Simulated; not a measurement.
# CuO6TeBa2, PBEsol +U: a self-consistent calculation at fixed positions

Program: an electronic-structure code (development build), plane waves with its own PAW datasets. The cell matches entry 1521262 of the Crystallography Open Database, at 1.035 times its volume per atom.

## Input

Lengths are in Å, energies in eV and positions fractional. Keys for the starting density, mixing and convergence are left out.

```yaml
crystal:
  lattice:
    - [0.0, 5.655109, 0.0]
    - [5.655109, 0.0, 0.0]
    - [2.827554, 2.827554, -4.371397]
  atoms:
    - { symbol: Cu, position: [0.0, 0.0, 0.0] }
    - { symbol: O, position: [0.244, 0.263, 0.0] }
    - { symbol: O, position: [0.263, 0.756, 0.0] }
    - { symbol: O, position: [0.756, 0.737, 0.0] }
    - { symbol: O, position: [0.737, 0.244, 0.0] }
    - { symbol: Te, position: [0.5, 0.5, 0.0] }
    - { symbol: O, position: [0.281, 0.281, 0.438] }
    - { symbol: O, position: [0.719, 0.719, 0.562] }
    - { symbol: Ba, position: [0.75, 0.25, 0.5] }
    - { symbol: Ba, position: [0.25, 0.75, 0.5] }
kpoints:
  mp_grid: { grid: [4, 4, 4], shift: [0.0, 0.0, 0.0] }
magnetization:
  spin_polarized: true
scf:
  occupations: { method: fermi_dirac }
hamiltonian:
  pseudopotentials: { kind: paw }
  xc: pbesol
  hubbard:
    projectors: all-electron-ortho-atomic
    sites: [{ species: Cu, l: d, u_eff: 3.66 }]
    double_counting: amf
basis:
  ecutwfc: 420
```

## Result

- Free energy: -28584.1005 eV per cell, -2858.4101 eV per atom (its zero depends on the PAW datasets)
- Energy extrapolated to zero smearing: -28584.0977 eV per cell
- Valence electrons: 91
- k-points at the start of the run: 36 (the crystal's symmetry wasn't imposed)
- Spin: collinear
- Total spin moment of the cell: about 1.0 μB

Electrons near each atom are the smooth valence density's integral over a sphere (radii in Å: Cu 1.40, O 0.95, Te 1.40, Ba 1.40). The spheres may overlap, only waves up to 11 Å⁻¹ are summed, and the values aren't ionic charges. The spin moments are the program's own, from other spheres that don't overlap.

| Atom | Electrons | Spin moment, μB |
|---|---|---|
| Cu 1 | 18.50 | 0.74 |
| O 2 | 5.69 | 0.04 |
| O 3 | 5.69 | 0.04 |
| O 4 | 5.69 | 0.04 |
| O 5 | 5.69 | 0.04 |
| Te 6 | 15.18 | 0.01 |
| O 7 | 5.69 | 0.03 |
| O 8 | 5.69 | 0.03 |
| Ba 9 | 7.38 | 0.00 |
| Ba 10 | 7.38 | 0.00 |

Eigenvalues of the Hubbard occupation matrices (spin up; spin down):

- Cu 1 3d: 0.98 0.98 1.00 1.00 1.00; 0.29 0.97 1.00 1.00 1.00

Long-wave Fourier components of the smooth valence density, as its integral over the cell times exp(-iG·r), in electrons:

| h k l | d, Å | Re | Im |
|---|---|---|---|
| 0 1 0 | 4.748 | 1.86 | 0.00 |
| 1 0 0 | 4.748 | 1.86 | 0.00 |
| 0 1 1 | 4.748 | 1.86 | 0.00 |
| 1 0 1 | 4.748 | 1.86 | 0.00 |
| 0 0 1 | 4.371 | 28.0 | 0.00 |
| 1 -1 0 | 3.999 | 26.8 | 0.00 |
| 1 1 1 | 3.999 | 26.8 | 0.00 |
| 1 1 0 | 2.950 | 21.5 | 0.00 |
| 1 -1 1 | 2.950 | 21.5 | 0.00 |
| 1 -1 -1 | 2.950 | 21.5 | 0.00 |
| 1 1 2 | 2.950 | 21.5 | 0.00 |
| 0 2 1 | 2.828 | 20.3 | 0.00 |
| 2 0 1 | 2.828 | 20.3 | 0.00 |
| 0 1 -1 | 2.591 | 9.46 | 0.00 |

This state isn't known to be the ground state.
